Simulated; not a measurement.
# Cl9Mn3Pb3, r2SCAN +U: a self-consistent calculation at fixed positions

Program: an electronic-structure code (development build), plane waves with its own PAW datasets. The cell is a known structure type with other elements put in, then strained and with its atoms displaced. It was generated, and needn't be a real material.

## Input

Lengths are in Å, energies in eV and positions fractional. Keys for the starting density, mixing and convergence are left out.

```yaml
crystal:
  lattice:
    - [3.497631, 6.046233, -0.00274]
    - [-3.488061, 6.040708, 0.004227]
    - [-0.011944, -4.027902, 8.775878]
  atoms:
    - { symbol: Cl, position: [0.961242, 0.016316, 0.500594] }
    - { symbol: Cl, position: [0.468698, 0.992207, 0.49946] }
    - { symbol: Cl, position: [0.985069, 0.505815, 0.531027] }
    - { symbol: Cl, position: [0.226646, 0.232319, 0.181447] }
    - { symbol: Cl, position: [0.689837, 0.207917, 0.145149] }
    - { symbol: Cl, position: [0.22835, 0.703818, 0.171954] }
    - { symbol: Mn, position: [0.111966, 0.103964, 0.341701] }
    - { symbol: Mn, position: [0.025291, 0.980987, 0.988116] }
    - { symbol: Pb, position: [0.732554, 0.711227, 0.147365] }
    - { symbol: Cl, position: [0.817392, 0.771445, 0.828641] }
    - { symbol: Cl, position: [0.272273, 0.802573, 0.850569] }
    - { symbol: Cl, position: [0.80602, 0.259981, 0.819836] }
    - { symbol: Pb, position: [0.476398, 0.507071, 0.467951] }
    - { symbol: Mn, position: [0.874874, 0.919677, 0.660512] }
    - { symbol: Pb, position: [0.306317, 0.260976, 0.836597] }
kpoints:
  mp_grid: { grid: [3, 3, 2], shift: [0.0, 0.0, 0.0] }
magnetization:
  spin_polarized: false
scf:
  occupations: { method: fermi_dirac, width: 0.0132 }
  lower_state_search: "off"
hamiltonian:
  pseudopotentials: { kind: paw }
  xc: r2scan
  hubbard:
    projectors: all-electron-ortho-atomic
    sites: [{ species: Mn, l: d, u: 2.48, j: 0.89 }]
basis:
  ecutwfc: 500
```

## Result

- Free energy: -57230.1564 eV per cell, -3815.3438 eV per atom (its zero depends on the PAW datasets)
- Energy extrapolated to zero smearing: -57230.1515 eV per cell
- Valence electrons: 150
- k-points at the start of the run: 10
- Spin: not polarised

Electrons near each atom are the smooth valence density's integral over a sphere (radii in Å: Cl 1.28, Mn 1.40, Pb 1.40). The spheres may overlap, only waves up to 11 Å⁻¹ are summed, and the values aren't ionic charges.

| Atom | Electrons |
|---|---|
| Cl 1 | 6.29 |
| Cl 2 | 6.26 |
| Cl 3 | 6.21 |
| Cl 4 | 6.21 |
| Cl 5 | 6.18 |
| Cl 6 | 6.21 |
| Mn 7 | 14.19 |
| Mn 8 | 14.48 |
| Pb 9 | 11.65 |
| Cl 10 | 6.27 |
| Cl 11 | 6.32 |
| Cl 12 | 6.29 |
| Pb 13 | 11.63 |
| Mn 14 | 14.51 |
| Pb 15 | 11.64 |

Eigenvalues of the Hubbard occupation matrices (for one spin):

- Mn 7 3d: 0.08 0.10 0.88 0.95 0.96
- Mn 8 3d: 0.11 0.14 0.79 0.95 0.97
- Mn 14 3d: 0.09 0.15 0.84 0.93 0.95

Long-wave Fourier components of the smooth valence density, as its integral over the cell times exp(-iG·r), in electrons:

| h k l | d, Å | Re | Im |
|---|---|---|---|
| 0 0 1 | 8.776 | 0.65 | 0.70 |
| 1 0 0 | 5.896 | 25.5 | -2.60 |
| 0 1 0 | 5.893 | 29.6 | -0.33 |
| 1 1 -1 | 5.890 | 22.4 | 1.68 |
| 1 0 -1 | 5.502 | 14.5 | -5.65 |
| 1 1 0 | 5.493 | 14.3 | 2.67 |
| 0 1 -1 | 5.489 | 9.07 | -2.86 |
| 0 1 1 | 4.456 | 2.09 | 8.55 |
| 1 0 1 | 4.452 | -2.98 | 3.71 |
| 1 1 -2 | 4.451 | -1.39 | -10.2 |
| 0 0 2 | 4.388 | 3.49 | 3.24 |
| 1 0 -2 | 3.976 | -26.7 | 1.22 |
| 1 1 1 | 3.971 | -21.3 | 0.65 |
| 0 1 -2 | 3.967 | -19.1 | 2.66 |

This state isn't known to be the ground state.
